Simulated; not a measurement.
# Au2Re4K2, r2SCAN: a self-consistent calculation at fixed positions

Program: an electronic-structure code (development build), plane waves with its own PAW datasets. The cell is a known structure type with other elements put in, at an estimated volume. It was generated, and needn't be a real material.

## Input

Lengths are in Å, energies in eV and positions fractional. Keys for the starting density, mixing and convergence are left out.

```yaml
crystal:
  lattice:
    - [7.06906219, 0.0, 0.0]
    - [0.0, 7.06906219, 0.0]
    - [0.0, 0.0, 3.36512667]
  atoms:
    - { symbol: Au, position: [0.5, 0.0, 0.0] }
    - { symbol: Au, position: [0.0, 0.5, 0.0] }
    - { symbol: Re, position: [0.347, 0.1528, 0.5] }
    - { symbol: Re, position: [0.8472, 0.347, 0.5] }
    - { symbol: Re, position: [0.653, 0.8472, 0.5] }
    - { symbol: Re, position: [0.1528, 0.653, 0.5] }
    - { symbol: K, position: [0.0, 0.0, 0.0] }
    - { symbol: K, position: [0.5, 0.5, 0.0] }
kpoints:
  mp_grid: { grid: [3, 3, 5], shift: [0.5, 0.5, 0.0] }
magnetization:
  spin_polarized: false
scf:
  occupations: { method: fermi_dirac }
  lower_state_search: "off"
hamiltonian:
  pseudopotentials: { kind: paw }
  xc: r2scan
basis:
  ecutwfc: 500
```

## Result

- Free energy: -72908.5741 eV per cell, -9113.5718 eV per atom (its zero depends on the PAW datasets)
- Energy extrapolated to zero smearing: -72908.3131 eV per cell
- Valence electrons: 116
- k-points at the start of the run: 9
- Spin: not polarised

Electrons near each atom are the smooth valence density's integral over a sphere (radii in Å: Au 1.40, Re 1.40, K 1.40). The spheres may overlap, only waves up to 11 Å⁻¹ are summed, and the values aren't ionic charges.

| Atom | Electrons |
|---|---|
| Au 1 | 19.03 |
| Au 2 | 19.03 |
| Re 3 | 13.91 |
| Re 4 | 13.91 |
| Re 5 | 13.91 |
| Re 6 | 13.91 |
| K 7 | 8.05 |
| K 8 | 8.05 |

Long-wave Fourier components of the smooth valence density, as its integral over the cell times exp(-iG·r), in electrons:

| h k l | d, Å | Re | Im |
|---|---|---|---|
| 0 1 0 | 7.069 | 0.03 | 0.00 |
| 1 0 0 | 7.069 | 0.03 | 0.00 |
| 1 1 0 | 4.999 | -33.0 | 0.00 |
| 1 -1 0 | 4.999 | -33.0 | 0.00 |
| 0 2 0 | 3.534 | 25.0 | 0.00 |
| 2 0 0 | 3.534 | 25.0 | 0.00 |
| 0 0 1 | 3.365 | -0.38 | 0.00 |
| 1 2 0 | 3.161 | -26.7 | 0.00 |
| 1 -2 0 | 3.161 | 26.6 | 0.00 |
| 2 1 0 | 3.161 | 26.6 | 0.00 |
| 2 -1 0 | 3.161 | -26.7 | 0.00 |
| 1 1 1 | 2.792 | -2.32 | 0.00 |
| 1 1 -1 | 2.792 | -2.32 | 0.00 |
| 1 -1 1 | 2.792 | -2.32 | 0.00 |

This state isn't known to be the ground state.
